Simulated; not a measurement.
# LaB6, a composed functional: a self-consistent calculation at fixed positions

Program: an electronic-structure code (development build), plane waves with its own PAW datasets. The cell is a known structure type with other elements put in, at an estimated volume, with no exact symmetry. It was generated, and needn't be a real material.

## Input

Lengths are in Å, energies in eV and positions fractional. Keys for the starting density, mixing and convergence are left out.

```yaml
crystal:
  lattice:
    - [4.17543348, 0.01624128, -0.02792617]
    - [0.01624128, 4.17547059, -0.02146277]
    - [-0.02792617, -0.02146277, 4.14370129]
  atoms:
    - { symbol: La, position: [0.006675, 0.995887, 0.998735] }
    - { symbol: B, position: [0.202831, 0.502895, 0.496219] }
    - { symbol: B, position: [0.498401, 0.203653, 0.503473] }
    - { symbol: B, position: [0.808206, 0.488407, 0.498438] }
    - { symbol: B, position: [0.504866, 0.810575, 0.495088] }
    - { symbol: B, position: [0.500888, 0.50293, 0.20109] }
    - { symbol: B, position: [0.49463, 0.495973, 0.793957] }
kpoints:
  mp_grid: { grid: [3, 3, 3], shift: [0, 0, 0] }
magnetization:
  spin_polarized: false
scf:
  occupations: { method: fermi_dirac }
hamiltonian:
  pseudopotentials: { kind: paw }
  xc:
    exchange: pbe
    correlation: pbe
    exx: { coeff: 0.323, omega: 0.261 }
basis:
  ecutwfc: 420
```

## Result

The hybrid ran on the mesh above. Its free energy and density were then corrected to a 4×4×4 mesh, by adding the change that a PBE run showed between the two meshes.

- Free energy: -7196.0918 eV per cell, -1028.0131 eV per atom (its zero depends on the PAW datasets)
- Valence electrons: 29
- k-points at the start of the run: 14
- Spin: not polarised

Electrons near each atom are the smooth valence density's integral over a sphere (radii in Å: La 1.40, B 1.15). The spheres may overlap, only waves up to 11 Å⁻¹ are summed, and the values aren't ionic charges.

| Atom | Electrons |
|---|---|
| La 1 | 8.12 |
| B 2 | 3.61 |
| B 3 | 3.65 |
| B 4 | 3.50 |
| B 5 | 3.48 |
| B 6 | 3.56 |
| B 7 | 3.58 |

Long-wave Fourier components of the smooth valence density, as its integral over the cell times exp(-iG·r), in electrons:

| h k l | d, Å | Re | Im |
|---|---|---|---|
| 0 1 0 | 4.175 | -0.69 | -0.03 |
| 1 0 0 | 4.175 | -0.71 | -0.33 |
| 0 0 1 | 4.143 | -0.85 | -0.02 |
| 1 1 0 | 2.964 | 4.84 | 0.08 |
| 1 0 -1 | 2.961 | 4.83 | -0.17 |
| 0 1 -1 | 2.956 | 4.71 | 0.18 |
| 1 -1 0 | 2.941 | 4.62 | -0.20 |
| 0 1 1 | 2.926 | 4.88 | 0.29 |
| 1 0 1 | 2.921 | 4.78 | -0.15 |
| 1 1 -1 | 2.430 | 4.52 | -0.15 |
| 1 -1 -1 | 2.401 | 4.27 | -0.22 |
| 1 -1 1 | 2.396 | 4.38 | -0.13 |
| 1 1 1 | 2.392 | 4.08 | -0.06 |
| 0 2 0 | 2.088 | 3.14 | 0.26 |

This state isn't known to be the ground state.
